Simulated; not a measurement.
# F4Pt2Ho3, a composed functional: a self-consistent calculation at fixed positions

Program: an electronic-structure code (development build), plane waves with its own PAW datasets. The cell is a known structure type with other elements put in, then strained and with its atoms displaced. It was generated, and needn't be a real material.

## Input

Lengths are in Å, energies in eV and positions fractional. Keys for the starting density, mixing and convergence are left out.

```yaml
crystal:
  lattice:
    - [-0.004496, 3.831198, 0.021835]
    - [3.764086, -0.004496, -0.006892]
    - [1.896678, 1.859865, -9.126772]
  atoms:
    - { symbol: F, position: [0.904012, 0.458248, 0.159351] }
    - { symbol: F, position: [0.45126, 0.933974, 0.156644] }
    - { symbol: F, position: [0.163539, 0.551637, 0.843137] }
    - { symbol: F, position: [0.643416, 0.001277, 0.8339] }
    - { symbol: Pt, position: [0.157149, 0.153917, 0.603781] }
    - { symbol: Pt, position: [0.78419, 0.804757, 0.385738] }
    - { symbol: Ho, position: [0.072554, 0.023999, 0.972754] }
    - { symbol: Ho, position: [0.345945, 0.363498, 0.33337] }
    - { symbol: Ho, position: [0.629216, 0.605457, 0.69393] }
kpoints:
  mp_grid: { grid: [5, 5, 2], shift: [0.5, 0.0, 0.5] }
magnetization:
  spin_polarized: false
scf:
  occupations: { method: fermi_dirac, width: 0.0261 }
hamiltonian:
  pseudopotentials: { kind: paw }
  xc: { exchange: r2scan, correlation: pbe }
basis:
  ecutwfc: 500
```

## Result

- Free energy: -62297.4619 eV per cell, -6921.9402 eV per atom (its zero depends on the PAW datasets)
- Energy extrapolated to zero smearing: -62297.3934 eV per cell
- Valence electrons: 127
- k-points at the start of the run: 25
- Spin: not polarised

Electrons near each atom are the smooth valence density's integral over a sphere (radii in Å: F 0.96, Pt 1.40, Ho 1.40). The spheres may overlap, only waves up to 11 Å⁻¹ are summed, and the values aren't ionic charges.

| Atom | Electrons |
|---|---|
| F 1 | 6.76 |
| F 2 | 6.76 |
| F 3 | 6.89 |
| F 4 | 6.84 |
| Pt 5 | 17.29 |
| Pt 6 | 17.24 |
| Ho 7 | 18.99 |
| Ho 8 | 19.23 |
| Ho 9 | 19.28 |

Long-wave Fourier components of the smooth valence density, as its integral over the cell times exp(-iG·r), in electrons:

| h k l | d, Å | Re | Im |
|---|---|---|---|
| 0 0 1 | 9.134 | -9.11 | 4.03 |
| 0 0 2 | 4.567 | -10.3 | 9.23 |
| 1 0 0 | 3.758 | 3.06 | -5.35 |
| 1 0 1 | 3.741 | 9.57 | -2.34 |
| 0 1 1 | 3.689 | 10.0 | 3.38 |
| 0 1 0 | 3.684 | 4.77 | -0.21 |
| 1 0 -1 | 3.260 | 16.2 | -6.70 |
| 1 0 2 | 3.226 | 26.5 | -9.58 |
| 0 1 2 | 3.207 | 22.9 | -3.59 |
| 0 1 -1 | 3.196 | 18.8 | -1.03 |
| 0 0 3 | 3.045 | 25.9 | 0.19 |
| 1 -1 0 | 2.688 | 39.1 | 2.99 |
| 1 1 1 | 2.682 | 32.7 | 6.45 |
| 1 0 -2 | 2.659 | 21.9 | -9.09 |

This state isn't known to be the ground state.
